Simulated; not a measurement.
# Mn2VGa3Ni4Hf2, a composed functional: a self-consistent calculation at fixed positions

Program: an electronic-structure code (development build), plane waves with its own PAW datasets. The cell is a stack of two films. It was generated, and needn't be a real material.

## Input

Lengths are in Å, energies in eV and positions fractional. Keys for the starting density, mixing and convergence are left out.

```yaml
crystal:
  lattice:
    - [4.33264, -0.06128, 0.011129]
    - [2.113249, 3.736136, 0.002979]
    - [0.028587, -0.007669, 10.83705]
  atoms:
    - { symbol: Mn, position: [0.896588, 0.883735, 0.211806], spin: -0.14 }
    - { symbol: Mn, position: [0.177498, 0.221391, 0.044343], spin: 0.14 }
    - { symbol: V, position: [0.248001, 0.163263, 0.256412], spin: 2.05 }
    - { symbol: Ga, position: [0.486929, 0.539554, 0.101151] }
    - { symbol: Ga, position: [0.821573, 0.734865, 0.45519] }
    - { symbol: Ga, position: [0.198576, 0.035152, 0.771181] }
    - { symbol: Ni, position: [0.042862, 0.151596, 0.533085], spin: -2.0 }
    - { symbol: Ni, position: [0.434141, 0.446225, 0.828737], spin: -2.0 }
    - { symbol: Ni, position: [0.504899, 0.423244, 0.384716], spin: 2.0 }
    - { symbol: Ni, position: [0.776742, 0.782701, 0.678277], spin: -2.0 }
    - { symbol: Hf, position: [0.409478, 0.44101, 0.609696] }
    - { symbol: Hf, position: [0.813965, 0.820837, 0.922735] }
kpoints:
  mp_grid: { grid: [5, 5, 2], shift: [0.5, 0.0, 0.0] }
magnetization:
  spin_polarized: true
scf:
  occupations: { method: fermi_dirac }
  lower_state_search: "off"
hamiltonian:
  pseudopotentials: { kind: paw }
  xc:
    exchange: { pbe: { weight: 1.0, kappa: 1.148, mu: 0.1121 } }
    correlation: { pbe: { weight: 1.0, beta: 0.0373 } }
basis:
  ecutwfc: 420
```

## Result

- Free energy: -76240.9857 eV per cell, -6353.4155 eV per atom (its zero depends on the PAW datasets)
- Valence electrons: 206
- Spin: collinear

Electrons near each atom are the smooth valence density's integral over a sphere (radii in Å: Mn 1.40, V 1.40, Ga 1.40, Ni 1.38, Hf 1.40). The spheres may overlap, only waves up to 11 Å⁻¹ are summed, and the values aren't ionic charges. The spin moments are the program's own, from other spheres that don't overlap.

| Atom | Electrons | Spin moment, μB |
|---|---|---|
| Mn 1 | 14.44 | -2.57 |
| Mn 2 | 14.70 | -2.06 |
| V 3 | 12.29 | 1.31 |
| Ga 4 | 12.24 | 0.02 |
| Ga 5 | 12.36 | 0.00 |
| Ga 6 | 12.42 | 0.01 |
| Ni 7 | 17.84 | 0.03 |
| Ni 8 | 18.00 | -0.08 |
| Ni 9 | 17.75 | -0.01 |
| Ni 10 | 17.95 | 0.05 |
| Hf 11 | 24.39 | -0.01 |
| Hf 12 | 24.07 | 0.07 |

Long-wave Fourier components of the smooth valence density, as its integral over the cell times exp(-iG·r), in electrons:

| h k l | d, Å | Re | Im |
|---|---|---|---|
| 0 0 1 | 10.837 | -10.2 | 21.8 |
| 0 0 2 | 5.418 | 5.27 | -7.14 |
| 1 0 0 | 3.801 | -8.54 | -1.71 |
| 0 1 0 | 3.766 | -10.7 | -0.40 |
| 1 1 0 | 3.710 | 0.32 | 30.0 |
| 0 0 3 | 3.612 | -5.07 | 11.6 |
| 1 0 1 | 3.593 | 1.73 | -6.74 |
| 1 0 -1 | 3.581 | 6.74 | 6.00 |
| 0 1 -1 | 3.558 | 24.6 | 17.2 |
| 0 1 1 | 3.556 | 1.28 | 7.64 |
| 1 1 1 | 3.514 | -24.1 | -0.91 |
| 1 1 -1 | 3.506 | -5.55 | 5.41 |
| 1 0 2 | 3.119 | -2.44 | 2.99 |
| 1 0 -2 | 3.104 | 25.1 | 14.5 |

This state isn't known to be the ground state.
